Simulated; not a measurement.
# Cu8Si8Gd4, a composed functional: a self-consistent calculation at fixed positions

Program: an electronic-structure code (development build), plane waves with its own PAW datasets. The cell is disordered. It was generated, and needn't be a real material.

## Input

Lengths are in Å, energies in eV and positions fractional. Keys for the starting density, mixing and convergence are left out.

```yaml
crystal:
  lattice:
    - [7.449146, 0.601635, 0.7802]
    - [0.560703, 5.627617, 0.423527]
    - [0.204501, -0.622528, 7.678097]
  atoms:
    - { symbol: Cu, position: [0.395522, 0.044901, 0.559974] }
    - { symbol: Cu, position: [0.099645, 0.028395, 0.70946] }
    - { symbol: Cu, position: [0.335158, 0.216902, 0.855453] }
    - { symbol: Cu, position: [0.578488, 0.858164, 0.001278] }
    - { symbol: Cu, position: [0.918236, 0.199998, 0.484414] }
    - { symbol: Cu, position: [0.716299, 0.910583, 0.530486] }
    - { symbol: Cu, position: [0.356863, 0.609088, 0.015762] }
    - { symbol: Cu, position: [0.206091, 0.616614, 0.765363] }
    - { symbol: Si, position: [0.824134, 0.926548, 0.813759] }
    - { symbol: Si, position: [0.600302, 0.247921, 0.96441] }
    - { symbol: Si, position: [0.574002, 0.039214, 0.288757] }
    - { symbol: Si, position: [0.42768, 0.436982, 0.559249] }
    - { symbol: Si, position: [0.852865, 0.11413, 0.194418] }
    - { symbol: Si, position: [0.080813, 0.907986, 0.001471] }
    - { symbol: Si, position: [0.975284, 0.683784, 0.59731] }
    - { symbol: Si, position: [0.849836, 0.758971, 0.127112] }
    - { symbol: Gd, position: [0.135553, 0.327386, 0.188679] }
    - { symbol: Gd, position: [0.606646, 0.506059, 0.256573] }
    - { symbol: Gd, position: [0.206706, 0.8121, 0.346397] }
    - { symbol: Gd, position: [0.890483, 0.435834, 0.875248] }
kpoints:
  mp_grid: { grid: [3, 3, 3], shift: [0.0, 0.5, 0.0] }
magnetization:
  spin_polarized: false
scf:
  occupations: { method: fermi_dirac }
  lower_state_search: "off"
hamiltonian:
  pseudopotentials: { kind: paw }
  xc: { exchange: { rpw86: 0.35, rpbe: 0.65 }, correlation: pbe }
basis:
  ecutwfc: 420
```

## Result

- Free energy: -95656.3674 eV per cell, -4782.8184 eV per atom (its zero depends on the PAW datasets)
- Energy extrapolated to zero smearing: -95654.9494 eV per cell
- Valence electrons: 256
- k-points at the start of the run: 14
- Spin: not polarised

Electrons near each atom are the smooth valence density's integral over a sphere (radii in Å: Cu 1.40, Si 1.40, Gd 1.40). The spheres may overlap, only waves up to 11 Å⁻¹ are summed, and the values aren't ionic charges.

| Atom | Electrons |
|---|---|
| Cu 1 | 18.83 |
| Cu 2 | 19.02 |
| Cu 3 | 18.74 |
| Cu 4 | 19.02 |
| Cu 5 | 18.57 |
| Cu 6 | 18.80 |
| Cu 7 | 18.87 |
| Cu 8 | 19.04 |
| Si 9 | 3.94 |
| Si 10 | 3.74 |
| Si 11 | 3.77 |
| Si 12 | 3.36 |
| Si 13 | 4.25 |
| Si 14 | 3.94 |
| Si 15 | 3.85 |
| Si 16 | 4.21 |
| Gd 17 | 16.09 |
| Gd 18 | 16.28 |
| Gd 19 | 16.10 |
| Gd 20 | 16.23 |

Long-wave Fourier components of the smooth valence density, as its integral over the cell times exp(-iG·r), in electrons:

| h k l | d, Å | Re | Im |
|---|---|---|---|
| 0 0 1 | 7.644 | 4.21 | 21.2 |
| 1 0 0 | 7.325 | -1.45 | -31.9 |
| 1 0 1 | 5.657 | 1.30 | -0.63 |
| 0 1 0 | 5.571 | 18.1 | 0.97 |
| 1 0 -1 | 4.984 | -41.4 | -27.9 |
| 1 1 0 | 4.898 | -3.52 | -14.6 |
| 0 1 -1 | 4.561 | -53.9 | -8.06 |
| 0 1 1 | 4.446 | -41.5 | 29.4 |
| 1 1 1 | 4.243 | -25.7 | -15.2 |
| 1 -1 0 | 4.082 | -2.77 | 31.0 |
| 1 1 -1 | 4.014 | 2.14 | 18.8 |
| 0 0 2 | 3.822 | 15.4 | 6.93 |
| 1 -1 1 | 3.743 | 17.5 | 9.49 |
| 2 0 0 | 3.663 | -16.8 | -1.18 |

This state isn't known to be the ground state.
